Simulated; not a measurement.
# Bi4Rh4Sn4, r2SCAN: a self-consistent calculation at fixed positions

Program: an electronic-structure code (development build), plane waves with its own PAW datasets. The cell is a known structure type with other elements put in, at an estimated volume. It was generated, and needn't be a real material.

## Input

Lengths are in Å, energies in eV and positions fractional. Keys for the starting density, mixing and convergence are left out.

```yaml
crystal:
  lattice:
    - [7.291151, 0.0, 0.0]
    - [0.0, 4.563464, 0.0]
    - [0.0, 0.0, 8.11054]
  atoms:
    - { symbol: Bi, position: [0.788, 0.25, 0.607] }
    - { symbol: Bi, position: [0.712, 0.75, 0.107] }
    - { symbol: Bi, position: [0.288, 0.25, 0.893] }
    - { symbol: Bi, position: [0.212, 0.75, 0.393] }
    - { symbol: Rh, position: [0.155, 0.25, 0.561] }
    - { symbol: Rh, position: [0.345, 0.75, 0.061] }
    - { symbol: Rh, position: [0.655, 0.25, 0.939] }
    - { symbol: Rh, position: [0.845, 0.75, 0.439] }
    - { symbol: Sn, position: [0.506, 0.25, 0.301] }
    - { symbol: Sn, position: [0.994, 0.75, 0.801] }
    - { symbol: Sn, position: [0.006, 0.25, 0.199] }
    - { symbol: Sn, position: [0.494, 0.75, 0.699] }
kpoints:
  mp_grid: { grid: [3, 4, 3], shift: [0.5, 0.5, 0.0] }
magnetization:
  spin_polarized: false
scf:
  occupations: { method: methfessel_paxton, width: 0.0994 }
  lower_state_search: "off"
hamiltonian:
  pseudopotentials: { kind: paw }
  xc: r2scan
basis:
  ecutwfc: 500
```

## Result

- Free energy: -99457.7054 eV per cell, -8288.1421 eV per atom (its zero depends on the PAW datasets)
- Energy extrapolated to zero smearing: -99457.7054 eV per cell
- Valence electrons: 184
- k-points at the start of the run: 8
- Spin: not polarised

Electrons near each atom are the smooth valence density's integral over a sphere (radii in Å: Bi 1.40, Rh 1.40, Sn 1.40). The spheres may overlap, only waves up to 11 Å⁻¹ are summed, and the values aren't ionic charges.

| Atom | Electrons |
|---|---|
| Bi 1 | 12.99 |
| Bi 2 | 12.99 |
| Bi 3 | 12.99 |
| Bi 4 | 12.99 |
| Rh 5 | 16.28 |
| Rh 6 | 16.28 |
| Rh 7 | 16.28 |
| Rh 8 | 16.28 |
| Sn 9 | 12.14 |
| Sn 10 | 12.14 |
| Sn 11 | 12.14 |
| Sn 12 | 12.14 |

Long-wave Fourier components of the smooth valence density, as its integral over the cell times exp(-iG·r), in electrons:

| h k l | d, Å | Re | Im |
|---|---|---|---|
| 1 0 1 | 5.422 | -25.0 | 0.00 |
| 1 0 -1 | 5.422 | -25.0 | 0.00 |
| 0 0 2 | 4.055 | 14.8 | 0.00 |
| 0 1 1 | 3.977 | 6.88 | 0.00 |
| 0 1 -1 | 3.977 | -6.88 | 0.00 |
| 2 0 0 | 3.646 | -14.3 | 0.00 |
| 1 0 2 | 3.544 | 6.21 | 0.00 |
| 1 0 -2 | 3.544 | -6.21 | 0.00 |
| 1 1 1 | 3.491 | 8.81 | 0.00 |
| 1 1 -1 | 3.491 | 8.81 | 0.00 |
| 1 -1 1 | 3.491 | -8.81 | 0.00 |
| 1 -1 -1 | 3.491 | -8.81 | 0.00 |
| 2 0 1 | 3.325 | 3.70 | 0.00 |
| 2 0 -1 | 3.325 | -3.70 | 0.00 |

This state isn't known to be the ground state.
